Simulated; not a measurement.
# Br2Pr2O2, PBE: a self-consistent calculation at fixed positions

Program: an electronic-structure code (development build), plane waves with its own PAW datasets. The cell is a known structure type with other elements put in, then strained and with its atoms displaced. It was generated, and needn't be a real material.

## Input

Lengths are in Å, energies in eV and positions fractional. Keys for the starting density, mixing and convergence are left out.

```yaml
crystal:
  lattice:
    - [3.782887, 0.017075, -0.004978]
    - [0.017075, 4.122504, -0.024555]
    - [-0.010929, -0.053907, 8.591316]
  atoms:
    - { symbol: Br, position: [0.00425, 0.502436, 0.672227] }
    - { symbol: Br, position: [0.509566, 0.003061, 0.332015] }
    - { symbol: Pr, position: [0.995388, 0.499353, 0.135688], spin: 2, spin_axis: [-0.00127, -0.00627, 0.99998] }
    - { symbol: Pr, position: [0.505302, 0.996448, 0.866668], spin: -2, spin_axis: [-0.00127, -0.00627, 0.99998] }
    - { symbol: O, position: [0.994212, 0.993683, 0.002448] }
    - { symbol: O, position: [0.506785, 0.501259, 0.998341] }
kpoints:
  mp_grid: { grid: [5, 5, 2], shift: [0.5, 0.5, 0.0] }
magnetization:
  noncollinear: true
  spin_orbit: false
scf:
  occupations: { method: fermi_dirac }
hamiltonian:
  pseudopotentials: { kind: paw }
  xc: pbe
basis:
  ecutwfc: 420
```

## Result

- Free energy: -20582.4009 eV per cell, -3430.4001 eV per atom (its zero depends on the PAW datasets)
- Energy extrapolated to zero smearing: -20582.2382 eV per cell
- Valence electrons: 52
- k-points at the start of the run: 26
- Spin: spinor wavefunctions
- Total spin moment of the cell: about (0.0, 0.0, 4.0) μB

Electrons near each atom are the smooth valence density's integral over a sphere (radii in Å: Br 1.40, Pr 1.40, O 0.95). The spheres may overlap, only waves up to 11 Å⁻¹ are summed, and the values aren't ionic charges. The spin moments are the program's own, under a smooth weight round each atom that overlaps its neighbours', so an atom can show some of a neighbour's spin and they needn't add up to the total.

| Atom | Electrons | Spin moment (x, y, z), μB |
|---|---|---|
| Br 1 | 6.09 | 0.00, 0.00, -0.01 |
| Br 2 | 6.09 | 0.00, 0.00, -0.01 |
| Pr 3 | 10.56 | 0.00, -0.01, 1.85 |
| Pr 4 | 10.57 | 0.00, -0.01, 1.84 |
| O 5 | 5.76 | 0.00, 0.00, 0.05 |
| O 6 | 5.76 | 0.00, 0.00, 0.05 |

Long-wave Fourier components of the smooth valence density, as its integral over the cell times exp(-iG·r), in electrons:

| h k l | d, Å | Re | Im |
|---|---|---|---|
| 0 0 1 | 8.591 | 20.8 | -0.06 |
| 0 0 2 | 4.295 | 3.80 | 0.11 |
| 0 1 0 | 4.122 | -0.01 | 0.38 |
| 1 0 0 | 3.783 | 0.01 | 1.00 |
| 0 1 -1 | 3.734 | 0.25 | -3.33 |
| 0 1 1 | 3.699 | -0.28 | 3.98 |
| 1 0 -1 | 3.465 | -0.25 | 4.38 |
| 1 0 1 | 3.459 | 0.27 | -3.16 |
| 0 1 -2 | 2.993 | 0.35 | -15.6 |
| 0 1 2 | 2.956 | 0.22 | 15.8 |
| 0 0 3 | 2.864 | 5.17 | -0.08 |
| 1 0 -2 | 2.842 | -0.06 | 15.2 |
| 1 0 2 | 2.835 | -0.48 | -14.6 |
| 1 1 0 | 2.799 | -6.47 | 0.30 |

This state isn't known to be the ground state. An open f shell has many self-consistent states, and a run often ends in a higher one.
